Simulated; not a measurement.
# N8Be4Si3Sn, a composed functional: a self-consistent calculation at fixed positions

Program: an electronic-structure code (development build), plane waves with its own PAW datasets. The cell is a crystal's, with a point defect. It was generated, and needn't be a real material.

## Input

Lengths are in Å, energies in eV and positions fractional. Keys for the starting density, mixing and convergence are left out.

```yaml
crystal:
  lattice:
    - [5.002788, 0.001129, -0.000575]
    - [0.001304, 5.772403, -0.000442]
    - [-0.00054, -0.000359, 4.694952]
  atoms:
    - { symbol: "N", position: [0.077918, 0.134865, 0.366555] }
    - { symbol: "N", position: [0.915871, 0.906984, 0.882142] }
    - { symbol: "N", position: [0.439053, 0.647606, 0.862134] }
    - { symbol: "N", position: [0.600081, 0.370167, 0.396603] }
    - { symbol: Be, position: [0.099931, 0.627379, 0.004956] }
    - { symbol: Be, position: [0.910641, 0.34432, 0.51346] }
    - { symbol: Be, position: [0.420076, 0.152531, 0.457881] }
    - { symbol: Be, position: [0.580522, 0.890552, 0.025006] }
    - { symbol: "N", position: [0.119347, 0.635314, 0.362449] }
    - { symbol: "N", position: [0.910684, 0.351628, 0.855482] }
    - { symbol: "N", position: [0.413689, 0.109384, 0.879756] }
    - { symbol: "N", position: [0.603918, 0.862142, 0.349529] }
    - { symbol: Si, position: [0.099616, 0.110152, 0.992275] }
    - { symbol: Sn, position: [0.889708, 0.905239, 0.503113] }
    - { symbol: Si, position: [0.372317, 0.598302, 0.469525] }
    - { symbol: Si, position: [0.537312, 0.343432, 0.005893] }
kpoints:
  mp_grid: { grid: [4, 3, 4], shift: [0.0, 0.0, 0.0] }
magnetization:
  spin_polarized: false
scf:
  occupations: { method: fermi_dirac, width: 0.0441 }
  lower_state_search: "off"
hamiltonian:
  pseudopotentials: { kind: paw }
  xc:
    exchange: { pbe: { weight: 1.0, kappa: 1.071, mu: 0.2749 } }
    correlation: pbe
basis:
  ecutwfc: 420
```

## Result

- Free energy: -11503.6617 eV per cell, -718.9789 eV per atom (its zero depends on the PAW datasets)
- Energy extrapolated to zero smearing: -11503.6617 eV per cell
- Valence electrons: 74
- k-points at the start of the run: 26
- Spin: not polarised

Electrons near each atom are the smooth valence density's integral over a sphere (radii in Å: N 1.02, Be 1.31, Si 1.40, Sn 1.40). The spheres may overlap, only waves up to 11 Å⁻¹ are summed, and the values aren't ionic charges.

| Atom | Electrons |
|---|---|
| N 1 | 5.53 |
| N 2 | 5.53 |
| N 3 | 5.07 |
| N 4 | 5.32 |
| Be 5 | 2.86 |
| Be 6 | 3.98 |
| Be 7 | 3.34 |
| Be 8 | 4.19 |
| N 9 | 5.56 |
| N 10 | 5.15 |
| N 11 | 5.47 |
| N 12 | 5.61 |
| Si 13 | 6.44 |
| Sn 14 | 14.67 |
| Si 15 | 6.28 |
| Si 16 | 5.07 |

Long-wave Fourier components of the smooth valence density, as its integral over the cell times exp(-iG·r), in electrons:

| h k l | d, Å | Re | Im |
|---|---|---|---|
| 0 1 0 | 5.772 | 9.88 | 3.60 |
| 1 0 0 | 5.003 | 6.18 | 5.33 |
| 0 0 1 | 4.695 | -8.29 | -0.69 |
| 1 1 0 | 3.781 | 6.07 | 7.24 |
| 1 -1 0 | 3.780 | 9.85 | 3.86 |
| 0 1 -1 | 3.643 | -5.00 | -5.94 |
| 0 1 1 | 3.642 | -2.50 | -5.01 |
| 1 0 -1 | 3.424 | -5.34 | -5.51 |
| 1 0 1 | 3.423 | -7.22 | -4.88 |
| 1 1 -1 | 2.945 | -4.94 | -9.00 |
| 1 1 1 | 2.945 | -1.66 | -7.17 |
| 1 -1 -1 | 2.944 | -7.09 | -1.35 |
| 1 -1 1 | 2.944 | -6.39 | -1.26 |
| 0 2 0 | 2.886 | 1.14 | 6.12 |

This state isn't known to be the ground state.
